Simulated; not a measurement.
# Cr2O4, PBE +U: a self-consistent calculation at fixed positions

Program: an electronic-structure code (development build), plane waves with its own PAW datasets. The cell is a known structure type with other elements put in, at an estimated volume. It was generated, and needn't be a real material.

## Input

Lengths are in Å, energies in eV and positions fractional. Keys for the starting density, mixing and convergence are left out.

```yaml
crystal:
  lattice:
    - [4.49153684, 0.0, 0.0]
    - [0.0, 4.49153684, 0.0]
    - [0.0, 0.0, 2.95251927]
  atoms:
    - { symbol: Cr, position: [0.0, 0.0, 0.0], spin: 2.0 }
    - { symbol: Cr, position: [0.5, 0.5, 0.5], spin: 2.0 }
    - { symbol: O, position: [0.304, 0.304, 0.0] }
    - { symbol: O, position: [0.696, 0.696, 0.0] }
    - { symbol: O, position: [0.804, 0.196, 0.5] }
    - { symbol: O, position: [0.196, 0.804, 0.5] }
kpoints:
  mp_grid: { grid: [4, 4, 6], shift: [0.5, 0.5, 0.0] }
magnetization:
  spin_polarized: true
scf:
  occupations: { method: fermi_dirac }
hamiltonian:
  pseudopotentials: { kind: paw }
  xc: pbe
  hubbard:
    projectors: all-electron-ortho-atomic
    sites: [{ species: Cr, l: d, u_eff: 2.88 }]
basis:
  ecutwfc: 420
```

## Result

- Free energy: -9022.0501 eV per cell, -1503.6750 eV per atom (its zero depends on the PAW datasets)
- Energy extrapolated to zero smearing: -9022.0287 eV per cell
- Valence electrons: 52
- k-points at the start of the run: 12
- Spin: collinear
- Total spin moment of the cell: about 4.0 μB

Electrons near each atom are the smooth valence density's integral over a sphere (radii in Å: Cr 1.40, O 0.95). The spheres may overlap, only waves up to 11 Å⁻¹ are summed, and the values aren't ionic charges. The spin moments are the program's own, from other spheres that don't overlap.

| Atom | Electrons | Spin moment, μB |
|---|---|---|
| Cr 1 | 14.41 | 2.03 |
| Cr 2 | 14.41 | 2.03 |
| O 3 | 5.71 | -0.23 |
| O 4 | 5.71 | -0.23 |
| O 5 | 5.71 | -0.23 |
| O 6 | 5.71 | -0.23 |

Long-wave Fourier components of the smooth valence density, as its integral over the cell times exp(-iG·r), in electrons:

| h k l | d, Å | Re | Im |
|---|---|---|---|
| 1 1 0 | 3.176 | 21.0 | 0.00 |
| 1 -1 0 | 3.176 | 21.0 | 0.00 |
| 0 1 1 | 2.467 | 10.9 | 0.00 |
| 0 1 -1 | 2.467 | 10.9 | 0.00 |
| 1 0 1 | 2.467 | 10.9 | 0.00 |
| 1 0 -1 | 2.467 | 10.9 | 0.00 |
| 0 2 0 | 2.246 | 3.98 | 0.00 |
| 2 0 0 | 2.246 | 3.98 | 0.00 |
| 1 1 1 | 2.162 | -11.8 | 0.00 |
| 1 1 -1 | 2.162 | -11.8 | 0.00 |
| 1 -1 1 | 2.162 | 11.8 | 0.00 |
| 1 -1 -1 | 2.162 | 11.8 | 0.00 |
| 1 2 0 | 2.009 | 7.22 | 0.00 |
| 1 -2 0 | 2.009 | -7.22 | 0.00 |

This state isn't known to be the ground state.
